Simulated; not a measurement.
# Si4Nb4Ni4, r2SCAN: a self-consistent calculation at fixed positions

Program: an electronic-structure code (development build), plane waves with its own PAW datasets. The cell is a known structure type with other elements put in, then strained and with its atoms displaced. It was generated, and needn't be a real material.

## Input

Lengths are in Å, energies in eV and positions fractional. Keys for the starting density, mixing and convergence are left out.

```yaml
crystal:
  lattice:
    - [6.36083, 0.010838, -0.064847]
    - [0.006413, 3.718288, -0.018054]
    - [-0.073587, -0.03462, 6.996175]
  atoms:
    - { symbol: Si, position: [0.7406, 0.237098, 0.381359] }
    - { symbol: Si, position: [0.782253, 0.744042, 0.882673] }
    - { symbol: Si, position: [0.228687, 0.23927, 0.128148] }
    - { symbol: Si, position: [0.271272, 0.742027, 0.617059] }
    - { symbol: Nb, position: [0.965183, 0.243498, 0.666564] }
    - { symbol: Nb, position: [0.52296, 0.734802, 0.168386] }
    - { symbol: Nb, position: [0.474958, 0.23282, 0.829103] }
    - { symbol: Nb, position: [0.02398, 0.778974, 0.344627] }
    - { symbol: Ni, position: [0.352827, 0.268801, 0.436082] }
    - { symbol: Ni, position: [0.141941, 0.73526, 0.934603] }
    - { symbol: Ni, position: [0.860094, 0.251396, 0.058873] }
    - { symbol: Ni, position: [0.655407, 0.741612, 0.566316] }
kpoints:
  mp_grid: { grid: [3, 5, 3], shift: [0.0, 0.0, 0.0] }
magnetization:
  spin_polarized: false
scf:
  occupations: { method: cold, width: 0.0232 }
  lower_state_search: "off"
hamiltonian:
  pseudopotentials: { kind: paw }
  xc: r2scan
basis:
  ecutwfc: 500
```

## Result

- Free energy: -44200.0525 eV per cell, -3683.3377 eV per atom (its zero depends on the PAW datasets)
- Energy extrapolated to zero smearing: -44200.0523 eV per cell
- Valence electrons: 140
- k-points at the start of the run: 23
- Spin: not polarised

Electrons near each atom are the smooth valence density's integral over a sphere (radii in Å: Si 1.40, Nb 1.40, Ni 1.38). The spheres may overlap, only waves up to 11 Å⁻¹ are summed, and the values aren't ionic charges.

| Atom | Electrons |
|---|---|
| Si 1 | 4.01 |
| Si 2 | 4.01 |
| Si 3 | 3.91 |
| Si 4 | 3.99 |
| Nb 5 | 11.44 |
| Nb 6 | 11.30 |
| Nb 7 | 11.28 |
| Nb 8 | 11.46 |
| Ni 9 | 18.13 |
| Ni 10 | 18.10 |
| Ni 11 | 18.14 |
| Ni 12 | 18.12 |

Long-wave Fourier components of the smooth valence density, as the integral over the cell of the density times exp(-iG·r), in electrons:

| h k l | d, Å | Re | Im |
|---|---|---|---|
| 0 0 1 | 6.995 | -0.96 | 1.22 |
| 1 0 0 | 6.360 | 2.07 | 0.96 |
| 1 0 -1 | 4.755 | 18.5 | -1.11 |
| 1 0 1 | 4.658 | 15.5 | 0.16 |
| 0 1 0 | 3.718 | -1.97 | -0.07 |
| 0 0 2 | 3.497 | 25.9 | 0.91 |
| 0 1 -1 | 3.296 | 0.43 | -0.58 |
| 0 1 1 | 3.270 | -0.48 | -0.38 |
| 1 1 0 | 3.214 | 1.53 | 1.64 |
| 1 -1 0 | 3.205 | 2.59 | 1.00 |
| 2 0 0 | 3.180 | 7.48 | 2.05 |
| 1 0 -2 | 3.092 | -28.1 | -0.55 |
| 1 0 2 | 3.038 | 33.6 | 1.38 |
| 1 1 -1 | 2.942 | 32.0 | 0.74 |

This state isn't known to be the ground state. Spin polarisation was switched off, and a magnetic state may lie much lower.
